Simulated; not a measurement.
# Cu2O6C2H4, r2SCAN: a self-consistent calculation at fixed positions

Program: an electronic-structure code (development build), plane waves with its own PAW datasets. The cell is strained, with displaced atoms. It was generated, and needn't be a real material.

## Input

Lengths are in Å, energies in eV and positions fractional. Keys for the starting density, mixing and convergence are left out.

```yaml
crystal:
  lattice:
    - [3.290265, -0.002574, -0.065313]
    - [-0.004693, 6.189812, -0.033396]
    - [-1.639569, -0.038714, 7.119436]
  atoms:
    - { symbol: Cu, position: [0.509217, 0.505033, 0.502892] }
    - { symbol: Cu, position: [0.494135, 0.000725, 0.498694] }
    - { symbol: O, position: [0.092467, 0.753028, 0.438502] }
    - { symbol: O, position: [0.893924, 0.251341, 0.554096] }
    - { symbol: O, position: [0.429424, 0.438774, 0.232998] }
    - { symbol: O, position: [0.566434, 0.938868, 0.766526] }
    - { symbol: O, position: [0.578521, 0.563045, 0.774534] }
    - { symbol: O, position: [0.424229, 0.059023, 0.231142] }
    - { symbol: C, position: [0.414839, 0.247523, 0.152645] }
    - { symbol: C, position: [0.584138, 0.744833, 0.847667] }
    - { symbol: H, position: [0.394237, 0.248067, 0.998595] }
    - { symbol: H, position: [0.604351, 0.747885, 5.3e-05] }
    - { symbol: H, position: [0.039712, 0.750269, 0.315246] }
    - { symbol: H, position: [0.951206, 0.248421, 0.681146] }
kpoints:
  mp_grid: { grid: [6, 3, 3], shift: [0.0, 0.5, 0.0] }
magnetization:
  spin_polarized: false
scf:
  occupations: { method: fermi_dirac }
  lower_state_search: "off"
hamiltonian:
  pseudopotentials: { kind: paw }
  xc: r2scan
basis:
  ecutwfc: 500
```

## Result

- Free energy: -17236.3596 eV per cell, -1231.1685 eV per atom (its zero depends on the PAW datasets)
- Energy extrapolated to zero smearing: -17236.2362 eV per cell
- Valence electrons: 86
- k-points at the start of the run: 28
- Spin: not polarised

Electrons near each atom are the smooth valence density's integral over a sphere (radii in Å: Cu 1.40, O 0.95, C 1.06, H 0.66). The spheres may overlap, only waves up to 11 Å⁻¹ are summed, and the values aren't ionic charges.

| Atom | Electrons |
|---|---|
| Cu 1 | 18.74 |
| Cu 2 | 18.81 |
| O 3 | 5.93 |
| O 4 | 5.90 |
| O 5 | 5.89 |
| O 6 | 5.85 |
| O 7 | 6.00 |
| O 8 | 5.90 |
| C 9 | 5.15 |
| C 10 | 5.34 |
| H 11 | 0.85 |
| H 12 | 0.86 |
| H 13 | 1.34 |
| H 14 | 1.26 |

Long-wave Fourier components of the smooth valence density, as its integral over the cell times exp(-iG·r), in electrons:

| h k l | d, Å | Re | Im |
|---|---|---|---|
| 0 0 1 | 7.085 | -38.6 | -0.11 |
| 0 1 0 | 6.189 | 0.10 | 0.60 |
| 0 1 -1 | 4.687 | 7.37 | 0.27 |
| 0 1 1 | 4.636 | -7.86 | -0.79 |
| 0 0 2 | 3.543 | 18.5 | 0.34 |
| 1 0 -1 | 3.219 | 29.0 | -0.18 |
| 1 0 0 | 3.192 | -42.5 | 0.61 |
| 0 2 0 | 3.095 | 26.7 | -1.02 |
| 0 1 -2 | 3.089 | 12.5 | -0.23 |
| 0 1 2 | 3.060 | -12.6 | 0.31 |
| 1 1 -1 | 2.857 | -18.9 | 1.17 |
| 1 -1 -1 | 2.854 | 18.9 | 0.83 |
| 0 2 -1 | 2.848 | -21.8 | 0.29 |
| 1 -1 0 | 2.841 | 0.30 | -1.59 |

This state isn't known to be the ground state.
